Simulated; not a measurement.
# Hg2, HSE06 with spin-orbit coupling: a self-consistent calculation at fixed positions

Program: an electronic-structure code (development build), plane waves with its own PAW datasets. The cell is a crystal's, with a point defect. It was generated, and needn't be a real material.

## Input

Lengths are in Å, energies in eV and positions fractional. Keys for the starting density, mixing and convergence are left out.

```yaml
crystal:
  lattice:
    - [4.666712, 0.075046, -0.082786]
    - [0.075046, 4.599938, -0.044484]
    - [-0.054536, -0.029304, 3.104047]
  atoms:
    - { symbol: Hg, position: [0.012435, 0.479241, 0.512496] }
    - { symbol: Hg, position: [0.496535, 0.015647, 0.476764] }
kpoints:
  mp_grid: { grid: [2, 2, 4], shift: [0, 0, 0] }
magnetization:
  noncollinear: true
  spin_orbit: true
scf:
  occupations: { method: fermi_dirac, width: 0.0198 }
hamiltonian:
  pseudopotentials: { kind: paw_fr }
  xc: hse06
basis:
  ecutwfc: 420
```

## Result

The hybrid ran on the mesh above. Its free energy and density were then corrected to a 4×4×6 mesh, by adding the change that a PBE run showed between the two meshes.

- Free energy: -27663.7974 eV per cell, -13831.8987 eV per atom (its zero depends on the PAW datasets)
- Valence electrons: 40
- k-points at the start of the run: 12
- Spin: spinor wavefunctions, with every site's spin moment under 0.01 μB

Electrons near each atom are the smooth valence density's integral over a sphere (radii in Å: Hg 1.40). The spheres may overlap, only waves up to 11 Å⁻¹ are summed, and the values aren't ionic charges.

| Atom | Electrons |
|---|---|
| Hg 1 | 18.50 |
| Hg 2 | 18.50 |

Long-wave Fourier components of the smooth valence density, as its integral over the cell times exp(-iG·r), in electrons:

| h k l | d, Å | Re | Im |
|---|---|---|---|
| 1 0 0 | 4.663 | -0.05 | -1.62 |
| 0 1 0 | 4.598 | 0.06 | -3.68 |
| 1 1 0 | 3.327 | -27.1 | 0.33 |
| 1 -1 0 | 3.223 | -26.1 | 1.16 |
| 0 0 1 | 3.102 | -25.5 | -0.86 |
| 1 0 -1 | 2.625 | -0.08 | -1.37 |
| 0 1 -1 | 2.594 | 0.09 | 4.91 |
| 0 1 1 | 2.550 | 0.00 | 0.06 |
| 1 0 1 | 2.542 | -0.02 | 3.46 |
| 2 0 0 | 2.331 | 19.2 | -1.09 |
| 1 1 -1 | 2.313 | 18.8 | -0.86 |
| 0 2 0 | 2.299 | 18.5 | 0.59 |
| 1 -1 -1 | 2.248 | 18.4 | -1.44 |
| 1 1 1 | 2.227 | 18.2 | 0.39 |

This state isn't known to be the ground state.
